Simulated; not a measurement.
# Pb6Ag4Cl4, r2SCAN: a self-consistent calculation at fixed positions

Program: an electronic-structure code (development build), plane waves with its own PAW datasets. The cell is a known structure type with other elements put in, at an estimated volume. It was generated, and needn't be a real material.

## Input

Lengths are in Å, energies in eV and positions fractional. Keys for the starting density, mixing and convergence are left out.

```yaml
crystal:
  lattice:
    - [-4.646754, 4.646754, 4.646754]
    - [4.646754, -4.646754, 4.646754]
    - [4.646754, 4.646754, -4.646754]
  atoms:
    - { symbol: Pb, position: [0.25, 0.5529, 0.3029] }
    - { symbol: Pb, position: [0.75, 0.9471, 0.1971] }
    - { symbol: Pb, position: [0.3029, 0.25, 0.5529] }
    - { symbol: Pb, position: [0.1971, 0.75, 0.9471] }
    - { symbol: Pb, position: [0.5529, 0.3029, 0.25] }
    - { symbol: Pb, position: [0.9471, 0.1971, 0.75] }
    - { symbol: Ag, position: [0.5356, 0.5356, 0.5356] }
    - { symbol: Ag, position: [0.5, 0.0, 0.9644] }
    - { symbol: Ag, position: [0.9644, 0.5, 0.0] }
    - { symbol: Ag, position: [0.0, 0.9644, 0.5] }
    - { symbol: Cl, position: [0.0202, 0.0202, 0.0202] }
    - { symbol: Cl, position: [0.5, 0.0, 0.4798] }
    - { symbol: Cl, position: [0.4798, 0.5, 0.0] }
    - { symbol: Cl, position: [0.0, 0.4798, 0.5] }
kpoints:
  mp_grid: { grid: [3, 3, 3], shift: [0.0, 0.0, 0.0] }
magnetization:
  spin_polarized: false
scf:
  occupations: { method: fermi_dirac, width: 0.1271 }
  lower_state_search: "off"
hamiltonian:
  pseudopotentials: { kind: paw }
  xc: r2scan
basis:
  ecutwfc: 500
```

## Result

- Free energy: -106272.2586 eV per cell, -7590.8756 eV per atom (its zero depends on the PAW datasets)
- Energy extrapolated to zero smearing: -106272.0659 eV per cell
- Valence electrons: 188
- k-points at the start of the run: 4
- Spin: not polarised

Electrons near each atom are the smooth valence density's integral over a sphere (radii in Å: Pb 1.40, Ag 1.40, Cl 1.28). The spheres may overlap, only waves up to 11 Å⁻¹ are summed, and the values aren't ionic charges.

| Atom | Electrons |
|---|---|
| Pb 1 | 12.08 |
| Pb 2 | 12.08 |
| Pb 3 | 12.08 |
| Pb 4 | 12.08 |
| Pb 5 | 12.08 |
| Pb 6 | 12.08 |
| Ag 7 | 18.33 |
| Ag 8 | 18.33 |
| Ag 9 | 18.33 |
| Ag 10 | 18.33 |
| Cl 11 | 6.18 |
| Cl 12 | 6.18 |
| Cl 13 | 6.18 |
| Cl 14 | 6.18 |

Long-wave Fourier components of the smooth valence density, as its integral over the cell times exp(-iG·r), in electrons:

| h k l | d, Å | Re | Im |
|---|---|---|---|
| 1 0 -1 | 6.572 | 0.00 | -8.63 |
| 1 -1 0 | 6.572 | 0.00 | 8.63 |
| 0 0 1 | 6.572 | 0.00 | -8.63 |
| 0 1 0 | 6.572 | 0.00 | -8.63 |
| 0 1 -1 | 6.572 | 0.00 | 8.63 |
| 1 0 0 | 6.572 | 0.00 | -8.63 |
| 1 1 -1 | 4.647 | -57.2 | 0.00 |
| 1 -1 1 | 4.647 | -57.2 | 0.00 |
| 1 -1 -1 | 4.647 | -57.2 | 0.00 |
| 1 0 -2 | 3.794 | -9.80 | -15.8 |
| 1 -2 0 | 3.794 | 9.80 | 15.8 |
| 2 -1 -1 | 3.794 | -9.80 | 15.8 |
| 0 1 1 | 3.794 | 9.80 | 15.8 |
| 0 1 -2 | 3.794 | 9.80 | 15.8 |

This state isn't known to be the ground state.
